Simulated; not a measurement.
# Ni3Se4, r2SCAN: a self-consistent calculation at fixed positions

Program: an electronic-structure code (development build), plane waves with its own PAW datasets. The cell is a known structure type with other elements put in, then strained and with its atoms displaced. It was generated, and needn't be a real material.

## Input

Lengths are in Å, energies in eV and positions fractional. Keys for the starting density, mixing and convergence are left out.

```yaml
crystal:
  lattice:
    - [-0.015151, 3.447894, -0.038365]
    - [2.758773, -1.793329, 5.312504]
    - [3.030271, 0.043707, -5.305883]
  atoms:
    - { symbol: Ni, position: [0.465534, 0.036188, 0.57698] }
    - { symbol: Ni, position: [0.808584, 0.536189, 0.756856] }
    - { symbol: Ni, position: [0.212358, 0.460841, 0.229056] }
    - { symbol: Se, position: [0.553695, 0.210445, 0.244303] }
    - { symbol: Se, position: [0.412843, 0.783211, 0.716213] }
    - { symbol: Se, position: [0.153081, 0.243511, 0.793565] }
    - { symbol: Se, position: [0.800236, 0.669211, 0.192187] }
kpoints:
  mp_grid: { grid: [6, 4, 4], shift: [0.5, 0.5, 0.5] }
magnetization:
  spin_polarized: false
scf:
  occupations: { method: gaussian, width: 0.0205 }
  lower_state_search: "off"
hamiltonian:
  pseudopotentials: { kind: paw }
  xc: r2scan
basis:
  ecutwfc: 500
```

## Result

- Free energy: -39447.5851 eV per cell, -5635.3693 eV per atom (its zero depends on the PAW datasets)
- Energy extrapolated to zero smearing: -39447.5848 eV per cell
- Valence electrons: 118
- k-points at the start of the run: 48
- Spin: not polarised

Electrons near each atom are the smooth valence density's integral over a sphere (radii in Å: Ni 1.38, Se 1.40). The spheres may overlap, only waves up to 11 Å⁻¹ are summed, and the values aren't ionic charges.

| Atom | Electrons |
|---|---|
| Ni 1 | 18.70 |
| Ni 2 | 17.89 |
| Ni 3 | 18.52 |
| Se 4 | 15.14 |
| Se 5 | 15.40 |
| Se 6 | 15.97 |
| Se 7 | 15.40 |

Long-wave Fourier components of the smooth valence density, as its integral over the cell times exp(-iG·r), in electrons:

| h k l | d, Å | Re | Im |
|---|---|---|---|
| 0 1 -1 | 5.298 | -11.5 | -13.3 |
| 0 0 1 | 5.136 | -5.28 | 7.74 |
| 0 1 0 | 5.013 | -15.5 | -5.50 |
| 1 -1 0 | 3.279 | -11.4 | -9.46 |
| 1 0 0 | 3.241 | -15.7 | -4.26 |
| 0 1 -2 | 3.053 | 20.5 | 7.54 |
| 1 -1 1 | 3.020 | 17.2 | -4.03 |
| 1 0 -1 | 2.984 | 14.0 | 4.50 |
| 0 2 -1 | 2.976 | -9.80 | 0.44 |
| 0 1 1 | 2.889 | -22.3 | 11.0 |
| 0 2 -2 | 2.649 | 20.1 | 13.4 |
| 1 -2 1 | 2.626 | -44.3 | 5.97 |
| 0 0 2 | 2.568 | -51.7 | -18.7 |
| 1 1 -1 | 2.565 | -40.0 | 4.34 |

This state isn't known to be the ground state.
